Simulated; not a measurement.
# Li2SbTeO6, r2SCAN: a self-consistent calculation at fixed positions

Program: an electronic-structure code (development build), plane waves with its own PAW datasets. The cell is a known structure type with other elements put in, at an estimated volume. It was generated, and needn't be a real material.

## Input

Lengths are in Å, energies in eV and positions fractional. Keys for the starting density, mixing and convergence are left out.

```yaml
crystal:
  lattice:
    - [2.570009, 4.451384, 0.0]
    - [-2.570009, 4.451384, 0.0]
    - [0.0, -2.967589, 4.916074]
  atoms:
    - { symbol: Li, position: [0.30167, 0.30167, 0.90501] }
    - { symbol: Li, position: [0.03233, 0.03233, 0.09699] }
    - { symbol: Sb, position: [0.50701, 0.50701, 0.52103] }
    - { symbol: Te, position: [0.82695, 0.82695, 0.48085] }
    - { symbol: O, position: [0.873, 0.617, 0.725] }
    - { symbol: O, position: [0.235, 0.873, 0.725] }
    - { symbol: O, position: [0.617, 0.235, 0.725] }
    - { symbol: O, position: [0.103, 0.455, 0.275] }
    - { symbol: O, position: [0.717, 0.103, 0.275] }
    - { symbol: O, position: [0.455, 0.717, 0.275] }
kpoints:
  mp_grid: { grid: [4, 4, 4], shift: [0.0, 0.0, 0.0] }
magnetization:
  spin_polarized: false
scf:
  occupations: { method: fermi_dirac }
  lower_state_search: "off"
hamiltonian:
  pseudopotentials: { kind: paw }
  xc: r2scan
basis:
  ecutwfc: 500
```

## Result

- Free energy: -17314.6939 eV per cell, -1731.4694 eV per atom (its zero depends on the PAW datasets)
- Energy extrapolated to zero smearing: -17314.6516 eV per cell
- Valence electrons: 73
- k-points at the start of the run: 14
- Spin: not polarised

Electrons near each atom are the smooth valence density's integral over a sphere (radii in Å: Li 1.40, Sb 1.40, Te 1.40, O 0.95). The spheres may overlap, only waves up to 11 Å⁻¹ are summed, and the values aren't ionic charges.

| Atom | Electrons |
|---|---|
| Li 1 | 2.87 |
| Li 2 | 2.91 |
| Sb 3 | 14.22 |
| Te 4 | 15.05 |
| O 5 | 5.84 |
| O 6 | 5.84 |
| O 7 | 5.84 |
| O 8 | 5.82 |
| O 9 | 5.82 |
| O 10 | 5.82 |

Long-wave Fourier components of the smooth valence density, as its integral over the cell times exp(-iG·r), in electrons:

| h k l | d, Å | Re | Im |
|---|---|---|---|
| 0 0 1 | 4.916 | -25.1 | 0.01 |
| 0 1 0 | 4.261 | -5.71 | 10.8 |
| 1 1 -1 | 4.261 | -5.71 | -10.8 |
| 1 0 0 | 4.261 | -5.71 | 10.8 |
| 0 1 -1 | 3.811 | 5.98 | -10.9 |
| 1 1 0 | 3.811 | 5.98 | 10.9 |
| 1 0 -1 | 3.811 | 5.98 | -10.9 |
| 0 1 1 | 2.840 | 5.75 | -11.2 |
| 1 0 1 | 2.840 | 5.75 | -11.2 |
| 1 1 -2 | 2.840 | 5.75 | 11.2 |
| 1 2 -1 | 2.570 | 7.52 | 0.07 |
| 1 -1 0 | 2.570 | 7.52 | 0.07 |
| 2 1 -1 | 2.570 | 7.52 | -0.07 |
| 1 1 1 | 2.459 | -2.12 | -4.23 |

This state isn't known to be the ground state.
